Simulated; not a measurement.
# BaAlGeH, PBE: a self-consistent calculation at fixed positions

Program: an electronic-structure code (development build), plane waves with its own PAW datasets. The cell is strained, with displaced atoms. It was generated, and needn't be a real material.

## Input

Lengths are in Å, energies in eV and positions fractional. Keys for the starting density, mixing and convergence are left out.

```yaml
crystal:
  lattice:
    - [2.163778, 3.774701, 0.046893]
    - [-2.156953, 3.770761, 0.038006]
    - [0.01067, 0.058845, 5.289011]
  atoms:
    - { symbol: Ba, position: [0.994603, 0.003487, 0.002603] }
    - { symbol: Al, position: [0.670028, 0.666004, 0.528969] }
    - { symbol: Ge, position: [0.32863, 0.345156, 0.448037] }
    - { symbol: H, position: [0.658243, 0.665505, 0.876189] }
kpoints:
  mp_grid: { grid: [5, 5, 4], shift: [0.5, 0.5, 0.0] }
magnetization:
  spin_polarized: false
scf:
  occupations: { method: fermi_dirac }
  lower_state_search: "off"
hamiltonian:
  pseudopotentials: { kind: paw }
  xc: pbe
basis:
  ecutwfc: 420
```

## Result

- Free energy: -10799.9904 eV per cell, -2699.9976 eV per atom (its zero depends on the PAW datasets)
- Energy extrapolated to zero smearing: -10799.9899 eV per cell
- Valence electrons: 28
- k-points at the start of the run: 51
- Spin: not polarised

Electrons near each atom are the smooth valence density's integral over a sphere (radii in Å: Ba 1.40, Al 1.40, Ge 1.40, H 0.66). The spheres may overlap, only waves up to 11 Å⁻¹ are summed, and the values aren't ionic charges.

| Atom | Electrons |
|---|---|
| Ba 1 | 7.38 |
| Al 2 | 2.15 |
| Ge 3 | 13.02 |
| H 4 | 0.67 |

Long-wave Fourier components of the smooth valence density, as its integral over the cell times exp(-iG·r), in electrons:

| h k l | d, Å | Re | Im |
|---|---|---|---|
| 0 0 1 | 5.288 | -5.96 | -3.08 |
| 1 1 0 | 3.772 | -1.12 | 8.18 |
| 1 0 0 | 3.752 | -1.34 | -7.90 |
| 0 1 0 | 3.747 | -2.30 | -7.56 |
| 1 1 1 | 3.104 | 11.4 | -7.19 |
| 1 0 1 | 3.081 | 4.63 | 9.45 |
| 0 1 1 | 3.068 | 5.62 | 9.04 |
| 0 1 -1 | 3.046 | 11.9 | 6.22 |
| 1 0 -1 | 3.039 | 11.1 | 7.19 |
| 1 1 -1 | 3.039 | 4.42 | -9.33 |
| 0 0 2 | 2.644 | 9.87 | 5.95 |
| 1 1 2 | 2.188 | -5.00 | 3.01 |
| 1 0 2 | 2.176 | 2.23 | -7.94 |
| 2 1 0 | 2.175 | 9.61 | 0.01 |

This state isn't known to be the ground state.
